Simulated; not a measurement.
# K4Zn6Se2, a composed functional: a self-consistent calculation at fixed positions

Program: an electronic-structure code (development build), plane waves with its own PAW datasets. The cell is a known structure type with other elements put in, at an estimated volume. It was generated, and needn't be a real material.

## Input

Lengths are in Å, energies in eV and positions fractional. Keys for the starting density, mixing and convergence are left out.

```yaml
crystal:
  lattice:
    - [3.26024, 5.646897, 0.0]
    - [-3.26024, 5.646897, 0.0]
    - [0.0, 0.0, 7.340861]
  atoms:
    - { symbol: K, position: [0.0, 0.0, 0.0] }
    - { symbol: Zn, position: [0.269, 0.1126, 0.2595] }
    - { symbol: Zn, position: [0.6184, 0.269, 0.2595] }
    - { symbol: Zn, position: [0.1126, 0.6184, 0.2595] }
    - { symbol: Zn, position: [0.731, 0.8874, 0.7405] }
    - { symbol: Zn, position: [0.3816, 0.731, 0.7405] }
    - { symbol: Zn, position: [0.8874, 0.3816, 0.7405] }
    - { symbol: K, position: [0.3333, 0.3334, 0.6246] }
    - { symbol: K, position: [0.6667, 0.6666, 0.3754] }
    - { symbol: Se, position: [0.3333, 0.3334, 0.14428] }
    - { symbol: Se, position: [0.6667, 0.6666, 0.85572] }
    - { symbol: K, position: [0.0, 0.0, 0.5] }
kpoints:
  mp_grid: { grid: [3, 3, 3], shift: [0.0, 0.0, 0.5] }
magnetization:
  spin_polarized: false
scf:
  occupations: { method: fermi_dirac }
  lower_state_search: "off"
hamiltonian:
  pseudopotentials: { kind: paw }
  xc:
    exchange: { pbe: { weight: 1.0, kappa: 0.45, mu: 0.1061 } }
    correlation: lda
basis:
  ecutwfc: 420
```

## Result

- Free energy: -36765.8645 eV per cell, -3063.8220 eV per atom (its zero depends on the PAW datasets)
- Energy extrapolated to zero smearing: -36765.8264 eV per cell
- Valence electrons: 140
- k-points at the start of the run: 14
- Spin: not polarised

Electrons near each atom are the smooth valence density's integral over a sphere (radii in Å: K 1.40, Zn 1.40, Se 1.40). The spheres may overlap, only waves up to 11 Å⁻¹ are summed, and the values aren't ionic charges.

| Atom | Electrons |
|---|---|
| K 1 | 7.99 |
| Zn 2 | 12.04 |
| Zn 3 | 12.04 |
| Zn 4 | 12.04 |
| Zn 5 | 12.04 |
| Zn 6 | 12.04 |
| Zn 7 | 12.04 |
| K 8 | 7.97 |
| K 9 | 7.97 |
| Se 10 | 16.67 |
| Se 11 | 16.67 |
| K 12 | 8.11 |

Long-wave Fourier components of the smooth valence density, as its integral over the cell times exp(-iG·r), in electrons:

| h k l | d, Å | Re | Im |
|---|---|---|---|
| 0 0 1 | 7.341 | 2.89 | 0.00 |
| 0 1 0 | 5.647 | -8.56 | 0.00 |
| 1 0 0 | 5.647 | -8.54 | 0.00 |
| 1 1 0 | 5.647 | -8.54 | 0.00 |
| 0 1 1 | 4.476 | -32.7 | 0.00 |
| 0 1 -1 | 4.476 | 25.7 | 0.00 |
| 1 0 1 | 4.476 | -32.7 | 0.00 |
| 1 0 -1 | 4.476 | 25.7 | 0.00 |
| 1 1 1 | 4.476 | 25.7 | 0.00 |
| 1 1 -1 | 4.476 | -32.7 | 0.00 |
| 0 0 2 | 3.670 | -49.8 | 0.00 |
| 1 -1 0 | 3.260 | 26.5 | 0.00 |
| 1 2 0 | 3.260 | 26.5 | 0.00 |
| 2 1 0 | 3.260 | 26.5 | 0.00 |

This state isn't known to be the ground state.
